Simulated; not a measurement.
# Si2Mo10B3, a composed functional: a self-consistent calculation at fixed positions

Program: an electronic-structure code (development build), plane waves with its own PAW datasets. The cell is a crystal's, with a point defect. It was generated, and needn't be a real material.

## Input

Lengths are in Å, energies in eV and positions fractional. Keys for the starting density, mixing and convergence are left out.

```yaml
crystal:
  lattice:
    - [-0.035608, 6.283869, 0.073042]
    - [6.020356, -0.035608, 0.105663]
    - [2.895444, 3.057125, -5.257887]
  atoms:
    - { symbol: Si, position: [0.255193, 0.243339, 0.479591] }
    - { symbol: Si, position: [0.759173, 0.766701, 0.487416] }
    - { symbol: Mo, position: [0.79295, 0.303706, 0.731145] }
    - { symbol: Mo, position: [0.29678, 0.455431, 0.73924] }
    - { symbol: Mo, position: [0.467958, 0.998106, 0.712923] }
    - { symbol: Mo, position: [0.974069, 0.812555, 0.70702] }
    - { symbol: Mo, position: [0.700619, 0.528135, 0.272808] }
    - { symbol: Mo, position: [0.182079, 0.666747, 0.300895] }
    - { symbol: Mo, position: [0.020774, 0.192809, 0.275678] }
    - { symbol: Mo, position: [0.50577, 0.051855, 0.276891] }
    - { symbol: Mo, position: [0.991728, 0.0052, 0.991601] }
    - { symbol: Mo, position: [0.523091, 0.513601, 0.975989] }
    - { symbol: B, position: [0.8956, 0.384335, 0.004683] }
    - { symbol: B, position: [0.398099, 0.112812, 0.017812] }
    - { symbol: B, position: [0.610696, 0.886839, 0.996146] }
kpoints:
  mp_grid: { grid: [4, 4, 4], shift: [0.5, 0.0, 0.0] }
magnetization:
  spin_polarized: false
scf:
  occupations: { method: fermi_dirac, width: 0.0669 }
  lower_state_search: "off"
hamiltonian:
  pseudopotentials: { kind: paw }
  xc: { exchange: r2scan, correlation: pbesol }
basis:
  ecutwfc: 500
```

## Result

- Free energy: -51503.6346 eV per cell, -3433.5756 eV per atom (its zero depends on the PAW datasets)
- Energy extrapolated to zero smearing: -51503.5678 eV per cell
- Valence electrons: 157
- k-points at the start of the run: 32
- Spin: not polarised

Electrons near each atom are the smooth valence density's integral over a sphere (radii in Å: Si 1.40, Mo 1.40, B 1.15). The spheres may overlap, only waves up to 11 Å⁻¹ are summed, and the values aren't ionic charges.

| Atom | Electrons |
|---|---|
| Si 1 | 4.39 |
| Si 2 | 4.12 |
| Mo 3 | 12.96 |
| Mo 4 | 12.74 |
| Mo 5 | 12.82 |
| Mo 6 | 12.84 |
| Mo 7 | 12.78 |
| Mo 8 | 12.71 |
| Mo 9 | 12.90 |
| Mo 10 | 13.14 |
| Mo 11 | 12.98 |
| Mo 12 | 13.10 |
| B 13 | 3.16 |
| B 14 | 3.30 |
| B 15 | 3.13 |

Long-wave Fourier components of the smooth valence density, as its integral over the cell times exp(-iG·r), in electrons:

| h k l | d, Å | Re | Im |
|---|---|---|---|
| 1 0 0 | 5.475 | -0.66 | 2.81 |
| 1 0 1 | 5.359 | -3.41 | 2.86 |
| 0 0 1 | 5.343 | 7.56 | 1.65 |
| 0 1 0 | 5.325 | 1.13 | -6.68 |
| 0 1 1 | 5.165 | 0.05 | -2.02 |
| 1 -1 0 | 4.372 | 2.21 | -4.43 |
| 1 1 1 | 4.319 | -0.26 | -2.85 |
| 1 1 0 | 3.431 | 11.3 | 0.35 |
| 1 -1 1 | 3.399 | 16.4 | 4.51 |
| 1 -1 -1 | 3.369 | 16.0 | 0.26 |
| 1 1 2 | 3.291 | 13.4 | 0.85 |
| 2 0 1 | 3.141 | -9.74 | -0.87 |
| 1 0 -1 | 3.132 | -1.83 | 5.13 |
| 0 1 -1 | 3.115 | -0.40 | -3.17 |

This state isn't known to be the ground state.
